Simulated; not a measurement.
# RbP3Zn4, r2SCAN: a self-consistent calculation at fixed positions

Program: an electronic-structure code (development build), plane waves with its own PAW datasets. The cell is a known structure type with other elements put in, at an estimated volume, with no exact symmetry. It was generated, and needn't be a real material.

## Input

Lengths are in Å, energies in eV and positions fractional. Keys for the starting density, mixing and convergence are left out.

```yaml
crystal:
  lattice:
    - [4.05554071, -0.06026045, 0.01695625]
    - [-0.06026045, 4.04335381, -0.03372549]
    - [0.04288517, -0.0852993, 10.60758792]
  atoms:
    - { symbol: Rb, position: [0.997855, 0.011064, 0.501842] }
    - { symbol: P, position: [0.495303, 0.493883, 0.280565] }
    - { symbol: P, position: [0.492775, 0.520538, 0.722932] }
    - { symbol: P, position: [0.995298, 0.006251, 0.003375] }
    - { symbol: Zn, position: [0.002815, 0.480943, 0.154636] }
    - { symbol: Zn, position: [0.504948, 0.993342, 0.152987] }
    - { symbol: Zn, position: [0.980807, 0.483212, 0.842165] }
    - { symbol: Zn, position: [0.500106, 0.997397, 0.846825] }
kpoints:
  mp_grid: { grid: [5, 5, 2], shift: [0.0, 0.5, 0.0] }
magnetization:
  spin_polarized: false
scf:
  occupations: { method: methfessel_paxton, width: 0.2716 }
  lower_state_search: "off"
hamiltonian:
  pseudopotentials: { kind: paw }
  xc: r2scan
basis:
  ecutwfc: 500
```

## Result

- Free energy: -18861.2577 eV per cell, -2357.6572 eV per atom (its zero depends on the PAW datasets)
- Energy extrapolated to zero smearing: -18861.2581 eV per cell
- Valence electrons: 72
- k-points at the start of the run: 26
- Spin: not polarised

Electrons near each atom are the smooth valence density's integral over a sphere (radii in Å: Rb 1.40, P 1.39, Zn 1.40). The spheres may overlap, only waves up to 11 Å⁻¹ are summed, and the values aren't ionic charges.

| Atom | Electrons |
|---|---|
| Rb 1 | 7.46 |
| P 2 | 4.54 |
| P 3 | 4.58 |
| P 4 | 4.66 |
| Zn 5 | 11.30 |
| Zn 6 | 11.28 |
| Zn 7 | 11.29 |
| Zn 8 | 11.30 |

Long-wave Fourier components of the smooth valence density, as its integral over the cell times exp(-iG·r), in electrons:

| h k l | d, Å | Re | Im |
|---|---|---|---|
| 0 0 1 | 10.606 | 20.8 | 0.14 |
| 0 0 2 | 5.303 | -11.9 | -0.32 |
| 1 0 0 | 4.054 | 2.45 | 1.24 |
| 0 1 0 | 4.042 | 2.64 | -1.85 |
| 0 1 -1 | 3.797 | -0.88 | -0.56 |
| 1 0 1 | 3.797 | -2.76 | 0.78 |
| 1 0 -1 | 3.777 | -1.14 | 0.71 |
| 0 1 1 | 3.756 | -1.59 | -0.74 |
| 0 0 3 | 3.535 | -35.5 | -0.64 |
| 0 1 -2 | 3.240 | 11.1 | 0.15 |
| 1 0 2 | 3.233 | 9.15 | -0.66 |
| 1 0 -2 | 3.209 | 10.7 | 0.27 |
| 0 1 2 | 3.190 | 11.1 | -0.16 |
| 1 -1 0 | 2.906 | -23.9 | 2.51 |

This state isn't known to be the ground state.
